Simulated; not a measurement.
# Eu4Ga4Ge4, PBE: a self-consistent calculation at fixed positions

Program: an electronic-structure code (development build), plane waves with its own PAW datasets. The cell matches entry 4339609 of the Crystallography Open Database, at 0.991 times its volume per atom.

## Input

Lengths are in Å, energies in eV and positions fractional. Keys for the starting density, mixing and convergence are left out.

```yaml
crystal:
  lattice:
    - [2.125576, 3.681604, 0.0]
    - [-2.125576, 3.681604, 0.0]
    - [0.0, 0.0, 17.98411]
  atoms:
    - { symbol: Eu, position: [0.0, 0.0, 0.0] }
    - { symbol: Eu, position: [0.0, 0.0, 0.5] }
    - { symbol: Eu, position: [0.0, 0.0, 0.25] }
    - { symbol: Eu, position: [0.0, 0.0, 0.75] }
    - { symbol: Ga, position: [0.6667, 0.6666, 0.14673] }
    - { symbol: Ga, position: [0.3334, 0.3333, 0.64673] }
    - { symbol: Ga, position: [0.6667, 0.6666, 0.35327] }
    - { symbol: Ga, position: [0.3333, 0.3333, 0.85327] }
    - { symbol: Ge, position: [0.3333, 0.3334, 0.11419] }
    - { symbol: Ge, position: [0.6666, 0.6667, 0.61419] }
    - { symbol: Ge, position: [0.3333, 0.3334, 0.38581] }
    - { symbol: Ge, position: [0.6667, 0.6667, 0.88581] }
kpoints:
  mp_grid: { grid: [5, 5, 1], shift: [0.0, 0.0, 0.5] }
magnetization:
  spin_polarized: false
scf:
  occupations: { method: fermi_dirac }
  lower_state_search: "off"
hamiltonian:
  pseudopotentials: { kind: paw }
  xc: pbe
basis:
  ecutwfc: 420
```

## Result

- Free energy: -67359.1114 eV per cell, -5613.2593 eV per atom (its zero depends on the PAW datasets)
- Energy extrapolated to zero smearing: -67357.3771 eV per cell
- Valence electrons: 176
- k-points at the start of the run: 9
- Spin: not polarised

Electrons near each atom are the smooth valence density's integral over a sphere (radii in Å: Eu 1.40, Ga 1.40, Ge 1.40). The spheres may overlap, only waves up to 11 Å⁻¹ are summed, and the values aren't ionic charges.

| Atom | Electrons |
|---|---|
| Eu 1 | 14.66 |
| Eu 2 | 14.66 |
| Eu 3 | 14.73 |
| Eu 4 | 14.73 |
| Ga 5 | 12.19 |
| Ga 6 | 12.19 |
| Ga 7 | 12.19 |
| Ga 8 | 12.19 |
| Ge 9 | 13.06 |
| Ge 10 | 13.06 |
| Ge 11 | 13.06 |
| Ge 12 | 13.06 |

Long-wave Fourier components of the smooth valence density, as its integral over the cell times exp(-iG·r), in electrons:

| h k l | d, Å | Re | Im |
|---|---|---|---|
| 0 0 2 | 8.992 | -6.17 | 0.00 |
| 0 0 4 | 4.496 | -30.8 | 0.00 |
| 0 1 0 | 3.682 | 3.31 | 0.00 |
| 1 0 0 | 3.682 | 3.32 | 0.00 |
| 1 1 0 | 3.682 | 3.32 | 0.00 |
| 0 1 1 | 3.607 | 3.26 | 0.02 |
| 0 1 -1 | 3.607 | -3.26 | -0.02 |
| 1 0 1 | 3.607 | 3.27 | -0.01 |
| 1 0 -1 | 3.607 | -3.26 | 0.01 |
| 1 1 1 | 3.607 | -3.27 | -0.01 |
| 1 1 -1 | 3.607 | 3.26 | 0.01 |
| 0 1 2 | 3.407 | 2.42 | 0.00 |
| 0 1 -2 | 3.407 | 2.42 | 0.00 |
| 1 0 2 | 3.407 | 2.42 | 0.01 |

This state isn't known to be the ground state.
